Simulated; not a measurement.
# CuCoC2O7, PBE +U: a self-consistent calculation at fixed positions

Program: an electronic-structure code (development build), plane waves with its own PAW datasets. The cell is a known structure type with other elements put in, then strained and with its atoms displaced. It was generated, and needn't be a real material.

## Input

Lengths are in Å, energies in eV and positions fractional. Keys for the starting density, mixing and convergence are left out.

```yaml
crystal:
  lattice:
    - [1.689231, -3.989945, -0.049618]
    - [2.476266, 2.001659, 4.002708]
    - [-2.357269, -1.862806, 3.871685]
  atoms:
    - { symbol: Cu, position: [0.726293, 0.917831, 0.533115], spin: 1.0 }
    - { symbol: Co, position: [0.726005, 0.290849, 0.902875], spin: -3.0 }
    - { symbol: C, position: [0.309933, 0.403604, 0.426334] }
    - { symbol: C, position: [0.130245, 0.811358, 0.019785] }
    - { symbol: O, position: [0.007219, 0.250266, 0.601653] }
    - { symbol: O, position: [0.485507, 0.266124, 0.260491] }
    - { symbol: O, position: [0.505442, 0.534927, 0.583027] }
    - { symbol: O, position: [0.229719, 0.53755, 0.143366] }
    - { symbol: O, position: [0.445926, 0.995509, 0.844993] }
    - { symbol: O, position: [0.96187, 0.656883, 0.86525] }
    - { symbol: O, position: [0.941417, 0.972269, 0.146278] }
kpoints:
  mp_grid: { grid: [4, 4, 4], shift: [0.5, 0.0, 0.0] }
magnetization:
  spin_polarized: true
scf:
  occupations: { method: cold, width: 0.2747 }
hamiltonian:
  pseudopotentials: { kind: paw }
  xc: pbe
  hubbard:
    sites:
      - { species: Co, l: d, u_eff: 5.02 }
      - { species: Cu, l: d, u_eff: 1.48 }
    projectors: all-electron-ortho-atomic
basis:
  ecutwfc: 420
```

## Result

- Free energy: -16210.5689 eV per cell, -1473.6881 eV per atom (its zero depends on the PAW datasets)
- Energy extrapolated to zero smearing: -16210.5973 eV per cell
- Valence electrons: 86
- k-points at the start of the run: 32
- Spin: collinear
- Total spin moment of the cell: about -0.4 μB

Electrons near each atom are the smooth valence density's integral over a sphere (radii in Å: Cu 1.40, Co 1.39, C 1.06, O 0.95). The spheres may overlap, only waves up to 11 Å⁻¹ are summed, and the values aren't ionic charges. The spin moments are the program's own, from other spheres that don't overlap.

| Atom | Electrons | Spin moment, μB |
|---|---|---|
| Cu 1 | 18.87 | 0.59 |
| Co 2 | 17.31 | -2.11 |
| C 3 | 5.00 | -0.01 |
| C 4 | 4.72 | -0.01 |
| O 5 | 5.85 | 0.10 |
| O 6 | 5.79 | 0.23 |
| O 7 | 5.79 | 0.11 |
| O 8 | 5.75 | 0.16 |
| O 9 | 5.77 | 0.12 |
| O 10 | 5.79 | 0.22 |
| O 11 | 5.77 | 0.09 |

Long-wave Fourier components of the smooth valence density, as its integral over the cell times exp(-iG·r), in electrons:

| h k l | d, Å | Re | Im |
|---|---|---|---|
| 0 1 0 | 4.841 | 6.26 | -7.62 |
| 0 0 1 | 4.660 | -0.28 | 10.7 |
| 1 0 0 | 4.171 | -3.21 | 21.3 |
| 0 1 1 | 3.934 | -6.80 | -5.81 |
| 1 -1 0 | 3.586 | -2.99 | 8.66 |
| 1 0 1 | 3.484 | -6.82 | -6.30 |
| 0 1 -1 | 2.977 | -9.42 | -8.71 |
| 1 -1 -1 | 2.877 | -22.6 | -12.5 |
| 1 1 0 | 2.857 | 5.48 | 18.9 |
| 1 1 1 | 2.847 | 25.8 | -5.67 |
| 1 0 -1 | 2.832 | 18.6 | -4.94 |
| 1 -1 1 | 2.808 | -20.4 | -34.3 |
| 0 2 1 | 2.436 | -11.3 | -12.3 |
| 0 2 0 | 2.421 | 1.62 | 14.4 |

This state isn't known to be the ground state.
